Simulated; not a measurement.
# C7H8, a composed functional: a self-consistent calculation at fixed positions

Program: an electronic-structure code (development build), plane waves with its own PAW datasets. The system is an isolated atom, molecule or cluster in a periodic box.

## Input

Lengths are in Å, energies in eV and positions fractional. Keys for the starting density, mixing and convergence are left out.

```yaml
crystal:
  lattice:
    - [13.768401, 0.0, 0.0]
    - [0.0, 15.400558, 0.0]
    - [0.0, 0.0, 14.128143]
  atoms:
    - { symbol: C, position: [0.559874852, 0.512223197, 0.569282365] }
    - { symbol: C, position: [0.507235297, 0.584345087, 0.586337468] }
    - { symbol: C, position: [0.437051914, 0.61790704, 0.521673188] }
    - { symbol: C, position: [0.410136079, 0.577380575, 0.447389112] }
    - { symbol: C, position: [0.464761895, 0.504347022, 0.413528632] }
    - { symbol: C, position: [0.537289277, 0.471315423, 0.473905789] }
    - { symbol: C, position: [0.588719526, 0.386162468, 0.449079677] }
    - { symbol: H, position: [0.608510993, 0.477056351, 0.609004071] }
    - { symbol: H, position: [0.530748571, 0.621006301, 0.646720889] }
    - { symbol: H, position: [0.400749112, 0.675909279, 0.552147464] }
    - { symbol: H, position: [0.362509629, 0.604514758, 0.390285441] }
    - { symbol: H, position: [0.446467686, 0.461801809, 0.353279111] }
    - { symbol: H, position: [0.637490371, 0.365499775, 0.506862772] }
    - { symbol: H, position: [0.635475928, 0.391060847, 0.390663128] }
    - { symbol: H, position: [0.536365535, 0.324090721, 0.439356977] }
kpoints:
  mp_grid: { grid: [1, 1, 1], shift: [0.0, 0.0, 0.0] }
magnetization:
  spin_polarized: false
scf:
  occupations: { method: fixed }
  lower_state_search: "off"
hamiltonian:
  pseudopotentials: { kind: paw }
  xc: { exchange: r2scan, correlation: pbesol }
basis:
  ecutwfc: 500
```

## Result

- Free energy: -1896.5653 eV per cell, -126.4377 eV per atom (its zero depends on the PAW datasets)
- Valence electrons: 36
- k-points at the start of the run: 1
- Spin: not polarised

Electrons near each atom are the smooth valence density's integral over a sphere (radii in Å: C 1.06, H 0.66). The spheres may overlap, only waves up to 11 Å⁻¹ are summed, and the values aren't ionic charges.

| Atom | Electrons |
|---|---|
| C 1 | 4.67 |
| C 2 | 4.75 |
| C 3 | 4.87 |
| C 4 | 4.84 |
| C 5 | 4.61 |
| C 6 | 4.50 |
| C 7 | 4.56 |
| H 8 | 0.96 |
| H 9 | 0.91 |
| H 10 | 0.86 |
| H 11 | 0.85 |
| H 12 | 0.86 |
| H 13 | 0.88 |
| H 14 | 0.94 |
| H 15 | 0.76 |

Long-wave Fourier components of the smooth valence density, as its integral over the cell times exp(-iG·r), in electrons:

| h k l | d, Å | Re | Im |
|---|---|---|---|
| 0 1 0 | 15.401 | -30.1 | 3.17 |
| 0 0 1 | 14.128 | -31.7 | -1.60 |
| 1 0 0 | 13.768 | -31.6 | 0.98 |
| 0 1 1 | 10.411 | 23.5 | -1.24 |
| 0 1 -1 | 10.411 | 29.3 | -4.09 |
| 1 1 0 | 10.264 | 31.8 | -4.03 |
| 1 -1 0 | 10.264 | 21.4 | 2.20 |
| 1 0 1 | 9.861 | 26.5 | 0.16 |
| 1 0 -1 | 9.861 | 29.1 | -1.91 |
| 1 1 1 | 8.304 | -24.0 | 1.34 |
| 1 1 -1 | 8.304 | -32.3 | 5.58 |
| 1 -1 1 | 8.304 | -19.7 | -1.64 |
| 1 -1 -1 | 8.304 | -17.2 | -1.94 |
| 0 2 0 | 7.700 | 16.5 | -5.09 |

This state isn't known to be the ground state.
